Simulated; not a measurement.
# In4N4Sc2H4, a composed functional: a self-consistent calculation at fixed positions

Program: an electronic-structure code (development build), plane waves with its own PAW datasets. The cell is a stack of two films. It was generated, and needn't be a real material.

## Input

Lengths are in Å, energies in eV and positions fractional. Keys for the starting density, mixing and convergence are left out.

```yaml
crystal:
  lattice:
    - [2.829396, -0.005362, -0.013048]
    - [-1.420595, 3.159773, 0.0182]
    - [-0.070701, 0.057524, 15.699914]
  atoms:
    - { symbol: In, position: [0.629641, 0.018251, 0.043346] }
    - { symbol: In, position: [0.954338, 0.703862, 0.19728] }
    - { symbol: In, position: [0.311209, 0.275479, 0.336099] }
    - { symbol: In, position: [0.63282, 0.007657, 0.49712] }
    - { symbol: "N", position: [0.37267, 0.371972, 0.11572] }
    - { symbol: "N", position: [0.637552, 0.024503, 0.26331] }
    - { symbol: "N", position: [0.922203, 0.678856, 0.40542] }
    - { symbol: "N", position: [0.341136, 0.34058, 0.577205] }
    - { symbol: Sc, position: [0.302593, 0.033532, 0.70515] }
    - { symbol: Sc, position: [0.921287, 0.13969, 0.910145] }
    - { symbol: H, position: [0.709994, 0.859944, 0.805063] }
    - { symbol: H, position: [0.389835, 0.287005, 0.842927] }
    - { symbol: H, position: [0.899505, 0.439422, 0.666136] }
    - { symbol: H, position: [0.05337, 0.696903, 0.93799] }
kpoints:
  mp_grid: { grid: [7, 6, 2], shift: [0.0, 0.5, 0.5] }
magnetization:
  spin_polarized: false
scf:
  occupations: { method: fermi_dirac }
  lower_state_search: "off"
hamiltonian:
  pseudopotentials: { kind: paw }
  xc: { exchange: { pbe: 0.64, slater: 0.36 }, correlation: vwn5 }
basis:
  ecutwfc: 420
```

## Result

- Free energy: -28190.7674 eV per cell, -2013.6262 eV per atom (its zero depends on the PAW datasets)
- Energy extrapolated to zero smearing: -28190.7341 eV per cell
- Valence electrons: 98
- k-points at the start of the run: 42
- Spin: not polarised

Electrons near each atom are the smooth valence density's integral over a sphere (radii in Å: In 1.40, N 1.02, Sc 1.40, H 0.66). The spheres may overlap, only waves up to 11 Å⁻¹ are summed, and the values aren't ionic charges.

| Atom | Electrons |
|---|---|
| In 1 | 12.19 |
| In 2 | 12.26 |
| In 3 | 12.41 |
| In 4 | 11.78 |
| N 5 | 5.07 |
| N 6 | 5.30 |
| N 7 | 4.99 |
| N 8 | 4.77 |
| Sc 9 | 9.75 |
| Sc 10 | 10.48 |
| H 11 | 0.69 |
| H 12 | 0.77 |
| H 13 | 0.70 |
| H 14 | 0.76 |

Long-wave Fourier components of the smooth valence density, as its integral over the cell times exp(-iG·r), in electrons:

| h k l | d, Å | Re | Im |
|---|---|---|---|
| 0 0 1 | 15.699 | -0.68 | -16.1 |
| 0 0 2 | 7.850 | 2.39 | -0.91 |
| 0 0 3 | 5.233 | 2.48 | 1.25 |
| 0 0 4 | 3.925 | 3.54 | 3.61 |
| 0 1 0 | 3.157 | 19.9 | -10.8 |
| 0 0 5 | 3.140 | -12.5 | 1.95 |
| 0 1 1 | 3.099 | 7.81 | 7.61 |
| 0 1 -1 | 3.091 | -2.80 | -6.46 |
| 0 1 2 | 2.937 | 12.9 | -3.02 |
| 0 1 -2 | 2.922 | 1.16 | -4.74 |
| 0 1 3 | 2.712 | 6.29 | -12.7 |
| 0 1 -3 | 2.695 | 0.23 | -8.36 |
| 0 0 6 | 2.616 | 2.36 | -16.4 |
| 1 -1 0 | 2.586 | 0.88 | -0.83 |

This state isn't known to be the ground state.
